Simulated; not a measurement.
# Pb2Ti2O6, r2SCAN: a self-consistent calculation at fixed positions

Program: an electronic-structure code (development build), plane waves with its own PAW datasets. The cell matches entry 2107529 of the Crystallography Open Database, at 1.002 times its volume per atom.

## Input

Lengths are in Å, energies in eV and positions fractional. Keys for the starting density, mixing and convergence are left out.

```yaml
crystal:
  lattice:
    - [3.96566854, 3.96566854, 0.0]
    - [3.96566854, -3.96566854, 0.0]
    - [0.0, 0.0, 3.96566854]
  atoms:
    - { symbol: Pb, position: [0.0, 0.0, 0.0] }
    - { symbol: Pb, position: [0.5, 0.5, 0.0] }
    - { symbol: Ti, position: [0.0, 0.5, 0.5] }
    - { symbol: Ti, position: [0.5, 0.0, 0.5] }
    - { symbol: O, position: [0.25, 0.75, 0.5] }
    - { symbol: O, position: [0.75, 0.25, 0.5] }
    - { symbol: O, position: [0.25, 0.25, 0.5] }
    - { symbol: O, position: [0.75, 0.75, 0.5] }
    - { symbol: O, position: [0.0, 0.5, 0.0] }
    - { symbol: O, position: [0.5, 0.0, 0.0] }
kpoints:
  mp_grid: { grid: [3, 3, 5], shift: [0.0, 0.0, 0.0] }
magnetization:
  spin_polarized: true
scf:
  occupations: { method: tetrahedron }
hamiltonian:
  pseudopotentials: { kind: paw }
  xc: r2scan
basis:
  ecutwfc: 500
```

## Result

- Free energy: -32271.4856 eV per cell, -3227.1486 eV per atom (its zero depends on the PAW datasets)
- Valence electrons: 88
- k-points at the start of the run: 9
- Spin: collinear, with every site's spin moment under 0.01 μB

Electrons near each atom are the smooth valence density's integral over a sphere (radii in Å: Pb 1.40, Ti 1.40, O 0.95). The spheres may overlap, only waves up to 11 Å⁻¹ are summed, and the values aren't ionic charges.

| Atom | Electrons |
|---|---|
| Pb 1 | 11.76 |
| Pb 2 | 11.76 |
| Ti 3 | 11.73 |
| Ti 4 | 11.73 |
| O 5 | 5.72 |
| O 6 | 5.72 |
| O 7 | 5.72 |
| O 8 | 5.72 |
| O 9 | 5.72 |
| O 10 | 5.72 |

Long-wave Fourier components of the smooth valence density, as its integral over the cell times exp(-iG·r), in electrons:

| h k l | d, Å | Re | Im |
|---|---|---|---|
| 0 0 1 | 3.966 | -8.70 | 0.00 |
| 1 1 0 | 3.966 | -8.69 | 0.00 |
| 1 -1 0 | 3.966 | -8.69 | 0.00 |
| 0 2 0 | 2.804 | 18.7 | 0.00 |
| 1 1 1 | 2.804 | 18.7 | 0.00 |
| 1 1 -1 | 2.804 | 18.7 | 0.00 |
| 1 -1 1 | 2.804 | 18.7 | 0.00 |
| 1 -1 -1 | 2.804 | 18.7 | 0.00 |
| 2 0 0 | 2.804 | 18.7 | 0.00 |
| 0 2 1 | 2.290 | 21.2 | 0.00 |
| 0 2 -1 | 2.290 | 21.2 | 0.00 |
| 2 0 1 | 2.290 | 21.2 | 0.00 |
| 2 0 -1 | 2.290 | 21.2 | 0.00 |
| 0 0 2 | 1.983 | 35.9 | 0.00 |

This state isn't known to be the ground state.
